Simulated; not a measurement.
# B7N8, r2SCAN: a self-consistent calculation at fixed positions

Program: an electronic-structure code (development build), plane waves with its own PAW datasets. The cell is a crystal's, with a point defect. It was generated, and needn't be a real material. It carries a charge of -2 e.

## Input

Lengths are in Å, energies in eV and positions fractional. Keys for the starting density, mixing and convergence are left out.

```yaml
crystal:
  lattice:
    - [0.0, 3.64150555, 3.64150555]
    - [3.64150555, 0.0, 3.64150555]
    - [3.64150555, 3.64150555, 0.0]
  atoms:
    - { symbol: B, position: [0.0, 0.0, 0.5] }
    - { symbol: B, position: [0.0, 0.5, 0.0] }
    - { symbol: B, position: [0.0, 0.5, 0.5] }
    - { symbol: B, position: [0.5, 0.0, 0.0] }
    - { symbol: B, position: [0.5, 0.0, 0.5] }
    - { symbol: B, position: [0.5, 0.5, 0.0] }
    - { symbol: B, position: [0.5, 0.5, 0.5] }
    - { symbol: "N", position: [0.125, 0.125, 0.125], spin: 0.25 }
    - { symbol: "N", position: [0.125, 0.125, 0.625], spin: 0.25 }
    - { symbol: "N", position: [0.125, 0.625, 0.125], spin: 0.25 }
    - { symbol: "N", position: [0.125, 0.625, 0.625] }
    - { symbol: "N", position: [0.625, 0.125, 0.125], spin: 0.25 }
    - { symbol: "N", position: [0.625, 0.125, 0.625] }
    - { symbol: "N", position: [0.625, 0.625, 0.125] }
    - { symbol: "N", position: [0.625, 0.625, 0.625] }
kpoints:
  mp_grid: { grid: [4, 4, 4], shift: [0.0, 0.0, 0.0] }
magnetization:
  spin_polarized: true
scf:
  occupations: { method: gaussian, width: 0.0143 }
hamiltonian:
  pseudopotentials: { kind: paw }
  xc: r2scan
basis:
  ecutwfc: 500
total_charge: -2
```

## Result

- Free energy: -4165.6084 eV per cell, -277.7072 eV per atom (its zero depends on the PAW datasets)
- Energy extrapolated to zero smearing: -4165.6077 eV per cell
- Valence electrons: 63
- k-points at the start of the run: 8
- Spin: collinear
- Total spin moment of the cell: about 1.0 μB

Electrons near each atom are the smooth valence density's integral over a sphere (radii in Å: B 1.15, N 1.02). The spheres may overlap, only waves up to 11 Å⁻¹ are summed, and the values aren't ionic charges. The spin moments are the program's own, from other spheres that don't overlap.

| Atom | Electrons | Spin moment, μB |
|---|---|---|
| B 1 | 4.27 | -0.01 |
| B 2 | 4.27 | -0.01 |
| B 3 | 4.27 | -0.01 |
| B 4 | 4.27 | -0.01 |
| B 5 | 4.27 | -0.01 |
| B 6 | 4.27 | -0.01 |
| B 7 | 4.26 | 0.00 |
| N 8 | 5.35 | 0.18 |
| N 9 | 5.35 | 0.18 |
| N 10 | 5.35 | 0.18 |
| N 11 | 5.55 | 0.01 |
| N 12 | 5.35 | 0.18 |
| N 13 | 5.55 | 0.01 |
| N 14 | 5.55 | 0.01 |
| N 15 | 5.55 | 0.01 |

Long-wave Fourier components of the smooth valence density, as the integral over the cell of the density times exp(-iG·r), in electrons:

| h k l | d, Å | Re | Im |
|---|---|---|---|
| 0 0 1 | 4.205 | -1.64 | -0.15 |
| 0 1 0 | 4.205 | -1.64 | -0.15 |
| 1 0 0 | 4.205 | -1.64 | -0.15 |
| 1 1 1 | 4.205 | -1.64 | 0.15 |
| 0 1 1 | 3.642 | -1.58 | 0.00 |
| 1 0 1 | 3.642 | -1.58 | 0.00 |
| 1 1 0 | 3.642 | -1.58 | 0.00 |
| 0 1 -1 | 2.575 | -0.89 | 0.00 |
| 1 0 -1 | 2.575 | -0.89 | 0.00 |
| 1 1 2 | 2.575 | -0.89 | 0.00 |
| 1 2 1 | 2.575 | -0.89 | 0.00 |
| 1 -1 0 | 2.575 | -0.89 | 0.00 |
| 2 1 1 | 2.575 | -0.89 | 0.00 |
| 0 1 2 | 2.196 | -0.64 | 0.08 |

This state isn't known to be the ground state.
